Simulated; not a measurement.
# Pd2O4Ag4, PBE +U: a self-consistent calculation at fixed positions

Program: an electronic-structure code (development build), plane waves with its own PAW datasets. The cell matches entry 1509691 of the Crystallography Open Database, at 0.977 times its volume per atom.

## Input

Lengths are in Å, energies in eV and positions fractional. Keys for the starting density, mixing and convergence are left out.

```yaml
crystal:
  lattice:
    - [-2.26034698, 1.49261381, 4.91131891]
    - [2.26034698, -1.49261381, 4.91131891]
    - [4.52069397, 2.98522762, -9.82263782]
  atoms:
    - { symbol: Pd, position: [0.0, 0.0, 0.0] }
    - { symbol: Pd, position: [0.0, 0.0, 0.5] }
    - { symbol: O, position: [0.3627, 0.8627, 0.25] }
    - { symbol: O, position: [0.3627, 0.8627, 0.75] }
    - { symbol: O, position: [0.6373, 0.1373, 0.25] }
    - { symbol: O, position: [0.6373, 0.1373, 0.75] }
    - { symbol: Ag, position: [0.35758, 0.35758, 0.0] }
    - { symbol: Ag, position: [0.35758, 0.35758, 0.5] }
    - { symbol: Ag, position: [0.64242, 0.64242, 0.0] }
    - { symbol: Ag, position: [0.64242, 0.64242, 0.5] }
kpoints:
  mp_grid: { grid: [6, 5, 4], shift: [0.5, 0.5, 0.0] }
magnetization:
  spin_polarized: true
scf:
  occupations: { method: fermi_dirac }
hamiltonian:
  pseudopotentials: { kind: paw }
  xc: pbe
  hubbard: { projectors: atomic, sites: [{ species: Pd, l: d, u_eff: 0.72 }] }
basis:
  ecutwfc: 420
```

## Result

- Free energy: -46568.9437 eV per cell, -4656.8944 eV per atom (its zero depends on the PAW datasets)
- Energy extrapolated to zero smearing: -46568.9290 eV per cell
- Valence electrons: 136
- k-points at the start of the run: 60
- Spin: collinear, with every site's spin moment under 0.01 μB

Electrons near each atom are the smooth valence density's integral over a sphere (radii in Å: Pd 1.40, O 0.95, Ag 1.40). The spheres may overlap, only waves up to 11 Å⁻¹ are summed, and the values aren't ionic charges.

| Atom | Electrons |
|---|---|
| Pd 1 | 17.74 |
| Pd 2 | 17.74 |
| O 3 | 5.62 |
| O 4 | 5.62 |
| O 5 | 5.62 |
| O 6 | 5.62 |
| Ag 7 | 18.02 |
| Ag 8 | 18.02 |
| Ag 9 | 18.02 |
| Ag 10 | 18.02 |

Long-wave Fourier components of the smooth valence density, as its integral over the cell times exp(-iG·r), in electrons:

| h k l | d, Å | Re | Im |
|---|---|---|---|
| 1 1 -2 | 4.911 | 12.9 | 0.00 |
| 0 1 0 | 4.107 | 3.44 | 0.00 |
| 1 0 -2 | 4.107 | 3.44 | 0.00 |
| 0 1 -2 | 2.856 | -19.2 | 0.00 |
| 1 0 0 | 2.856 | -19.2 | 0.00 |
| 1 2 -2 | 2.652 | 48.1 | 0.00 |
| 2 1 -4 | 2.652 | 48.1 | 0.00 |
| 0 0 2 | 2.491 | 47.6 | 0.00 |
| 1 -1 0 | 2.491 | 47.6 | 0.00 |
| 2 2 -4 | 2.456 | -33.6 | 0.00 |
| 1 -1 -2 | 2.260 | 70.4 | 0.00 |
| 1 1 0 | 2.222 | 11.1 | 0.00 |
| 1 1 -4 | 2.222 | 11.1 | 0.00 |
| 0 2 -2 | 2.222 | 11.1 | 0.00 |

This state isn't known to be the ground state.
